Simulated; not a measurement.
# Zn2CaSb2Sn3Te3, r2SCAN: a self-consistent calculation at fixed positions

Program: an electronic-structure code (development build), plane waves with its own PAW datasets. The cell is a stack of two films. It was generated, and needn't be a real material.

## Input

Lengths are in Å, energies in eV and positions fractional. Keys for the starting density, mixing and convergence are left out.

```yaml
crystal:
  lattice:
    - [4.48463, 0.02298, -0.013429]
    - [-2.222414, 3.807659, -0.018198]
    - [-0.057295, -0.122737, 19.017554]
  atoms:
    - { symbol: Zn, position: [0.837998, 0.38616, 0.213094] }
    - { symbol: Zn, position: [0.091768, 0.979637, 0.097422] }
    - { symbol: Ca, position: [0.424553, 0.639878, 0.345453] }
    - { symbol: Sb, position: [0.84014, 0.388434, 0.038601] }
    - { symbol: Sb, position: [0.230891, 0.035358, 0.233616] }
    - { symbol: Sn, position: [0.952541, 0.602642, 0.538242] }
    - { symbol: Sn, position: [0.728056, 0.085552, 0.763338] }
    - { symbol: Sn, position: [0.274332, 0.376497, 0.953681] }
    - { symbol: Te, position: [0.692182, 0.024653, 0.471202] }
    - { symbol: Te, position: [0.362029, 0.352913, 0.659173] }
    - { symbol: Te, position: [0.036936, 0.728901, 0.85681] }
kpoints:
  mp_grid: { grid: [5, 5, 1], shift: [0.0, 0.5, 0.0] }
magnetization:
  spin_polarized: false
scf:
  occupations: { method: fermi_dirac }
  lower_state_search: "off"
hamiltonian:
  pseudopotentials: { kind: paw }
  xc: r2scan
basis:
  ecutwfc: 500
```

## Result

- Free energy: -60572.2506 eV per cell, -5506.5682 eV per atom (its zero depends on the PAW datasets)
- Energy extrapolated to zero smearing: -60572.2069 eV per cell
- Valence electrons: 154
- k-points at the start of the run: 13
- Spin: not polarised

Electrons near each atom are the smooth valence density's integral over a sphere (radii in Å: Zn 1.40, Ca 1.40, Sb 1.40, Sn 1.40, Te 1.40). The spheres may overlap, only waves up to 11 Å⁻¹ are summed, and the values aren't ionic charges.

| Atom | Electrons |
|---|---|
| Zn 1 | 11.30 |
| Zn 2 | 11.24 |
| Ca 3 | 8.41 |
| Sb 4 | 13.31 |
| Sb 5 | 13.38 |
| Sn 6 | 12.21 |
| Sn 7 | 12.02 |
| Sn 8 | 12.29 |
| Te 9 | 14.32 |
| Te 10 | 14.04 |
| Te 11 | 14.12 |

Long-wave Fourier components of the smooth valence density, as its integral over the cell times exp(-iG·r), in electrons:

| h k l | d, Å | Re | Im |
|---|---|---|---|
| 0 0 1 | 19.016 | 9.54 | -0.93 |
| 0 0 2 | 9.508 | 2.99 | -7.30 |
| 0 0 3 | 6.339 | -10.9 | 6.01 |
| 0 0 4 | 4.754 | 20.9 | 1.48 |
| 1 0 0 | 3.885 | 20.1 | 0.35 |
| 1 -1 0 | 3.850 | -9.31 | -11.5 |
| 0 1 0 | 3.819 | -3.04 | -14.5 |
| 1 0 -1 | 3.815 | 23.0 | -7.96 |
| 0 0 5 | 3.803 | -3.85 | -20.5 |
| 1 0 1 | 3.797 | 18.4 | -15.0 |
| 1 -1 1 | 3.774 | -5.34 | -10.8 |
| 1 -1 -1 | 3.772 | 11.2 | -19.9 |
| 0 1 -1 | 3.753 | -3.91 | -1.45 |
| 0 1 1 | 3.735 | -6.30 | -16.9 |

This state isn't known to be the ground state.
